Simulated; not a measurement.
# Sn10V10Fe20, a composed functional +U: a self-consistent calculation at fixed positions

Program: an electronic-structure code (development build), plane waves with its own PAW datasets. The cell is a slab in vacuum. It was generated, and needn't be a real material.

## Input

Lengths are in Å, energies in eV and positions fractional. Keys for the starting density, mixing and convergence are left out.

```yaml
crystal:
  lattice:
    - [4.276916, 0.0, 0.0]
    - [2.164919, -3.718286, 0.0]
    - [0.0, 0.0, 43.653691]
  atoms:
    - { symbol: Sn, position: [0.149353, 0.245635, 0.050438] }
    - { symbol: Sn, position: [0.545902, 0.583837, 0.131127] }
    - { symbol: Sn, position: [0.848563, 0.865256, 0.209052] }
    - { symbol: Sn, position: [0.183342, 0.220871, 0.285671] }
    - { symbol: Sn, position: [0.556676, 0.619174, 0.371034] }
    - { symbol: Sn, position: [0.903348, 0.892944, 0.447655] }
    - { symbol: Sn, position: [0.204107, 0.277669, 0.528844] }
    - { symbol: Sn, position: [0.495249, 0.61062, 0.604566] }
    - { symbol: Sn, position: [0.893441, 0.927222, 0.687374] }
    - { symbol: Sn, position: [0.224112, 0.276566, 0.765983] }
    - { symbol: V, position: [0.476893, 0.536136, 0.008651] }
    - { symbol: V, position: [0.844683, 0.88437, 0.088602] }
    - { symbol: V, position: [0.191405, 0.242653, 0.166203] }
    - { symbol: V, position: [0.586132, 0.553368, 0.247329] }
    - { symbol: V, position: [0.926604, 0.927184, 0.329757] }
    - { symbol: V, position: [0.271581, 0.260325, 0.406073] }
    - { symbol: V, position: [0.600796, 0.541309, 0.483289] }
    - { symbol: V, position: [0.870656, 0.903761, 0.567866] }
    - { symbol: V, position: [0.189714, 0.272595, 0.645183] }
    - { symbol: V, position: [0.51811, 0.630666, 0.733105] }
    - { symbol: Fe, position: [0.514474, 0.562835, 0.070517] }
    - { symbol: Fe, position: [0.909783, 0.836733, 0.138814] }
    - { symbol: Fe, position: [0.252845, 0.217257, 0.228602] }
    - { symbol: Fe, position: [0.572427, 0.54327, 0.308318] }
    - { symbol: Fe, position: [0.874721, 0.876635, 0.384764] }
    - { symbol: Fe, position: [0.242293, 0.282168, 0.46492] }
    - { symbol: Fe, position: [0.569687, 0.561235, 0.548203] }
    - { symbol: Fe, position: [0.896401, 0.986561, 0.625987] }
    - { symbol: Fe, position: [0.20485, 0.268704, 0.706608] }
    - { symbol: Fe, position: [0.544545, 0.54043, 0.788533] }
    - { symbol: Fe, position: [0.905247, 0.792832, 0.031566] }
    - { symbol: Fe, position: [0.245466, 0.235256, 0.10811] }
    - { symbol: Fe, position: [0.577509, 0.569691, 0.188257] }
    - { symbol: Fe, position: [0.803131, 0.925558, 0.269708] }
    - { symbol: Fe, position: [0.251485, 0.215569, 0.345739] }
    - { symbol: Fe, position: [0.506513, 0.591711, 0.430538] }
    - { symbol: Fe, position: [0.965129, 0.882787, 0.51085] }
    - { symbol: Fe, position: [0.200525, 0.26175, 0.591708] }
    - { symbol: Fe, position: [0.525186, 0.588342, 0.668278] }
    - { symbol: Fe, position: [0.894579, 0.956487, 0.740866] }
kpoints:
  mp_grid: { grid: [5, 5, 1], shift: [0.5, 0.0, 0.0] }
magnetization:
  spin_polarized: false
scf:
  occupations: { method: methfessel_paxton, width: 0.0377 }
  lower_state_search: "off"
hamiltonian:
  pseudopotentials: { kind: paw }
  xc: { exchange: r2scan, correlation: pbe }
  hubbard:
    projectors: all-electron-ortho-atomic
    sites: [{ species: Fe, l: d, u_eff: 6.12 }]
basis:
  ecutwfc: 500
```

## Result

- Free energy: -179130.6678 eV per cell, -4478.2667 eV per atom (its zero depends on the PAW datasets)
- Energy extrapolated to zero smearing: -179130.6684 eV per cell
- Valence electrons: 590
- k-points at the start of the run: 13
- Spin: not polarised

Electrons near each atom are the smooth valence density's integral over a sphere (radii in Å: Sn 1.40, V 1.40, Fe 1.40). The spheres may overlap, only waves up to 11 Å⁻¹ are summed, and the values aren't ionic charges.

| Atom | Electrons |
|---|---|
| Sn 1 | 12.72 |
| Sn 2 | 12.78 |
| Sn 3 | 12.66 |
| Sn 4 | 12.71 |
| Sn 5 | 12.73 |
| Sn 6 | 12.70 |
| Sn 7 | 12.61 |
| Sn 8 | 12.74 |
| Sn 9 | 12.70 |
| Sn 10 | 12.57 |
| V 11 | 11.77 |
| V 12 | 12.55 |
| V 13 | 12.19 |
| V 14 | 12.37 |
| V 15 | 12.34 |
| V 16 | 12.33 |
| V 17 | 12.29 |
| V 18 | 12.31 |
| V 19 | 12.33 |
| V 20 | 12.37 |
| Fe 21 | 15.93 |
| Fe 22 | 16.34 |
| Fe 23 | 16.06 |
| Fe 24 | 15.90 |
| Fe 25 | 16.26 |
| Fe 26 | 16.02 |
| Fe 27 | 16.02 |
| Fe 28 | 16.07 |
| Fe 29 | 15.89 |
| Fe 30 | 15.37 |
| Fe 31 | 16.08 |
| Fe 32 | 16.05 |
| Fe 33 | 16.07 |
| Fe 34 | 16.05 |
| Fe 35 | 15.91 |
| Fe 36 | 16.25 |
| Fe 37 | 15.89 |
| Fe 38 | 16.15 |
| Fe 39 | 15.82 |
| Fe 40 | 16.08 |

Eigenvalues of the Hubbard occupation matrices (for one spin):

- Fe 21 3d: 0.21 0.46 0.93 0.93 0.94
- Fe 22 3d: 0.19 0.75 0.82 0.89 0.92
- Fe 23 3d: 0.17 0.59 0.91 0.92 0.93
- Fe 24 3d: 0.20 0.49 0.92 0.93 0.94
- Fe 25 3d: 0.17 0.71 0.85 0.90 0.92
- Fe 26 3d: 0.31 0.36 0.93 0.93 0.94
- Fe 27 3d: 0.16 0.64 0.90 0.91 0.93
- Fe 28 3d: 0.28 0.42 0.92 0.93 0.93
- Fe 29 3d: 0.20 0.48 0.92 0.94 0.94
- Fe 30 3d: 0.07 0.40 0.97 0.98 0.98
- Fe 31 3d: 0.14 0.69 0.87 0.89 0.93
- Fe 32 3d: 0.32 0.35 0.93 0.93 0.94
- Fe 33 3d: 0.15 0.65 0.89 0.90 0.93
- Fe 34 3d: 0.27 0.45 0.92 0.92 0.94
- Fe 35 3d: 0.28 0.36 0.93 0.94 0.94
- Fe 36 3d: 0.18 0.72 0.83 0.90 0.92
- Fe 37 3d: 0.24 0.41 0.93 0.94 0.94
- Fe 38 3d: 0.19 0.63 0.88 0.91 0.93
- Fe 39 3d: 0.18 0.48 0.93 0.93 0.94
- Fe 40 3d: 0.24 0.49 0.90 0.92 0.94

Long-wave Fourier components of the smooth valence density, as the integral over the cell of the density times exp(-iG·r), in electrons:

| h k l | d, Å | Re | Im |
|---|---|---|---|
| 0 0 1 | 43.654 | -112 | -82.7 |
| 0 0 2 | 21.827 | -32.9 | -109 |
| 0 0 3 | 14.551 | 25.4 | -72.0 |
| 0 0 4 | 10.913 | 20.4 | -22.7 |
| 0 0 5 | 8.731 | -5.64 | -0.50 |
| 0 0 6 | 7.276 | -29.4 | -9.13 |
| 0 0 7 | 6.236 | -3.18 | -26.6 |
| 0 0 8 | 5.457 | 11.5 | -10.8 |
| 0 0 9 | 4.850 | 12.9 | -13.0 |
| 0 0 10 | 4.365 | -7.34 | -9.70 |
| 0 0 11 | 3.969 | -2.24 | -5.27 |
| 1 1 0 | 3.719 | 5.43 | 6.49 |
| 0 1 0 | 3.718 | -28.1 | 10.1 |
| 1 1 1 | 3.705 | -2.91 | 27.8 |

This state isn't known to be the ground state. Spin polarisation was switched off, and a magnetic state may lie much lower.
